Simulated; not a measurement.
# Si4S4Zr4, a composed functional: a self-consistent calculation at fixed positions

Program: an electronic-structure code (development build), plane waves with its own PAW datasets. The cell is a slab in vacuum. It was generated, and needn't be a real material.

## Input

Lengths are in Å, energies in eV and positions fractional. Keys for the starting density, mixing and convergence are left out.

```yaml
crystal:
  lattice:
    - [7.97424, 0.0, 0.0]
    - [-0.05965, 4.929565, 0.0]
    - [0.0, 0.0, 20.77249186]
  atoms:
    - { symbol: Si, position: [0.997951, 0.636613, 0.47485975] }
    - { symbol: Si, position: [0.980827, 0.121999, 0.58890168] }
    - { symbol: Si, position: [0.005603, 0.098678, 0.47206484] }
    - { symbol: Si, position: [0.000805, 0.618509, 0.59080499] }
    - { symbol: S, position: [0.627042, 0.881624, 0.40919501] }
    - { symbol: S, position: [0.614947, 0.378526, 0.53046283] }
    - { symbol: S, position: [0.373232, 0.372452, 0.41266576] }
    - { symbol: S, position: [0.362866, 0.88471, 0.53407496] }
    - { symbol: Zr, position: [0.269913, 0.88487, 0.41190329] }
    - { symbol: Zr, position: [0.257574, 0.356438, 0.53310737] }
    - { symbol: Zr, position: [0.715245, 0.371662, 0.4131373] }
    - { symbol: Zr, position: [0.722854, 0.87889, 0.52731325] }
kpoints:
  mp_grid: { grid: [3, 4, 1], shift: [0.0, 0.0, 0.0] }
magnetization:
  spin_polarized: false
scf:
  occupations: { method: cold, width: 0.1028 }
  lower_state_search: "off"
hamiltonian:
  pseudopotentials: { kind: paw }
  xc: { exchange: { slater: 0.49, rpbe: 0.51 }, correlation: lda }
efield:
  axis: 3
  dipole_correction: true
basis:
  ecutwfc: 420
```

## Result

- Free energy: -22749.6171 eV per cell, -1895.8014 eV per atom (its zero depends on the PAW datasets)
- Energy extrapolated to zero smearing: -22749.6148 eV per cell
- Valence electrons: 88
- k-points at the start of the run: 7
- Spin: not polarised

Electrons near each atom are the smooth valence density's integral over a sphere (radii in Å: Si 1.40, S 1.32, Zr 1.40). The spheres may overlap, only waves up to 11 Å⁻¹ are summed, and the values aren't ionic charges.

| Atom | Electrons |
|---|---|
| Si 1 | 3.65 |
| Si 2 | 3.42 |
| Si 3 | 3.68 |
| Si 4 | 3.37 |
| S 5 | 5.49 |
| S 6 | 5.45 |
| S 7 | 5.46 |
| S 8 | 5.44 |
| Zr 9 | 10.01 |
| Zr 10 | 10.16 |
| Zr 11 | 10.01 |
| Zr 12 | 10.13 |

Long-wave Fourier components of the smooth valence density, as its integral over the cell times exp(-iG·r), in electrons:

| h k l | d, Å | Re | Im |
|---|---|---|---|
| 0 0 1 | 20.773 | -79.1 | -8.81 |
| 0 0 2 | 10.386 | 56.1 | 13.1 |
| 1 0 0 | 7.974 | -7.38 | -0.51 |
| 1 0 1 | 7.444 | 6.96 | 6.75 |
| 1 0 -1 | 7.444 | 6.36 | -5.87 |
| 0 0 3 | 6.924 | -28.1 | -10.6 |
| 1 0 2 | 6.325 | -5.28 | -9.55 |
| 1 0 -2 | 6.325 | -4.11 | 9.09 |
| 1 0 3 | 5.228 | 2.87 | 7.49 |
| 1 0 -3 | 5.228 | 1.18 | -7.71 |
| 0 0 4 | 5.193 | 4.23 | 2.23 |
| 0 1 0 | 4.930 | 2.15 | -1.29 |
| 0 1 1 | 4.796 | -1.86 | 0.63 |
| 0 1 -1 | 4.796 | -2.06 | 1.75 |

This state isn't known to be the ground state.
